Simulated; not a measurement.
# Pb2In2O8, revPBE: a self-consistent calculation at fixed positions

Program: an electronic-structure code (development build), plane waves with its own PAW datasets. The cell is a known structure type with other elements put in, at an estimated volume. It was generated, and needn't be a real material.

## Input

Lengths are in Å, energies in eV and positions fractional. Keys for the starting density, mixing and convergence are left out.

```yaml
crystal:
  lattice:
    - [0.0, 5.656271, 0.0]
    - [5.656271, 0.0, 0.0]
    - [2.828136, 2.828136, -6.304099]
  atoms:
    - { symbol: Pb, position: [0.875, 0.625, 0.75] }
    - { symbol: Pb, position: [0.125, 0.375, 0.25] }
    - { symbol: In, position: [0.375, 0.125, 0.75] }
    - { symbol: In, position: [0.625, 0.875, 0.25] }
    - { symbol: O, position: [0.1573, 0.2791, 0.9122] }
    - { symbol: O, position: [0.7791, 0.9305, 0.4122] }
    - { symbol: O, position: [0.4305, 0.8087, 0.9122] }
    - { symbol: O, position: [0.3087, 0.6573, 0.4122] }
    - { symbol: O, position: [0.8427, 0.7209, 0.0878] }
    - { symbol: O, position: [0.2209, 0.0695, 0.5878] }
    - { symbol: O, position: [0.5695, 0.1913, 0.0878] }
    - { symbol: O, position: [0.6913, 0.3427, 0.5878] }
kpoints:
  mp_grid: { grid: [4, 4, 3], shift: [0.5, 0.5, 0.5] }
magnetization:
  spin_polarized: false
scf:
  occupations: { method: fermi_dirac }
  lower_state_search: "off"
hamiltonian:
  pseudopotentials: { kind: paw }
  xc: revpbe
basis:
  ecutwfc: 420
```

## Result

- Free energy: -39572.0535 eV per cell, -3297.6711 eV per atom (its zero depends on the PAW datasets)
- Energy extrapolated to zero smearing: -39571.8006 eV per cell
- Valence electrons: 102
- k-points at the start of the run: 24
- Spin: not polarised

Electrons near each atom are the smooth valence density's integral over a sphere (radii in Å: Pb 1.40, In 1.40, O 0.95). The spheres may overlap, only waves up to 11 Å⁻¹ are summed, and the values aren't ionic charges.

| Atom | Electrons |
|---|---|
| Pb 1 | 11.58 |
| Pb 2 | 11.58 |
| In 3 | 12.92 |
| In 4 | 12.92 |
| O 5 | 5.55 |
| O 6 | 5.55 |
| O 7 | 5.55 |
| O 8 | 5.55 |
| O 9 | 5.55 |
| O 10 | 5.55 |
| O 11 | 5.55 |
| O 12 | 5.55 |

Long-wave Fourier components of the smooth valence density, as its integral over the cell times exp(-iG·r), in electrons:

| h k l | d, Å | Re | Im |
|---|---|---|---|
| 0 1 0 | 5.161 | 5.28 | 0.00 |
| 0 1 1 | 5.161 | 5.28 | 0.00 |
| 1 0 0 | 5.161 | -5.28 | 0.00 |
| 1 0 1 | 5.161 | 5.28 | 0.00 |
| 1 1 0 | 3.377 | -34.0 | 0.00 |
| 1 1 2 | 3.377 | 34.0 | 0.00 |
| 1 -1 1 | 3.377 | 34.0 | 0.00 |
| 1 -1 -1 | 3.377 | -34.0 | 0.00 |
| 0 1 2 | 3.373 | -7.95 | 0.00 |
| 1 0 2 | 3.373 | 7.95 | 0.00 |
| 0 1 -1 | 3.373 | -7.95 | 0.00 |
| 1 0 -1 | 3.373 | -7.95 | 0.00 |
| 0 0 2 | 3.152 | -14.5 | 0.00 |
| 0 2 1 | 2.828 | 8.96 | 0.00 |

This state isn't known to be the ground state.
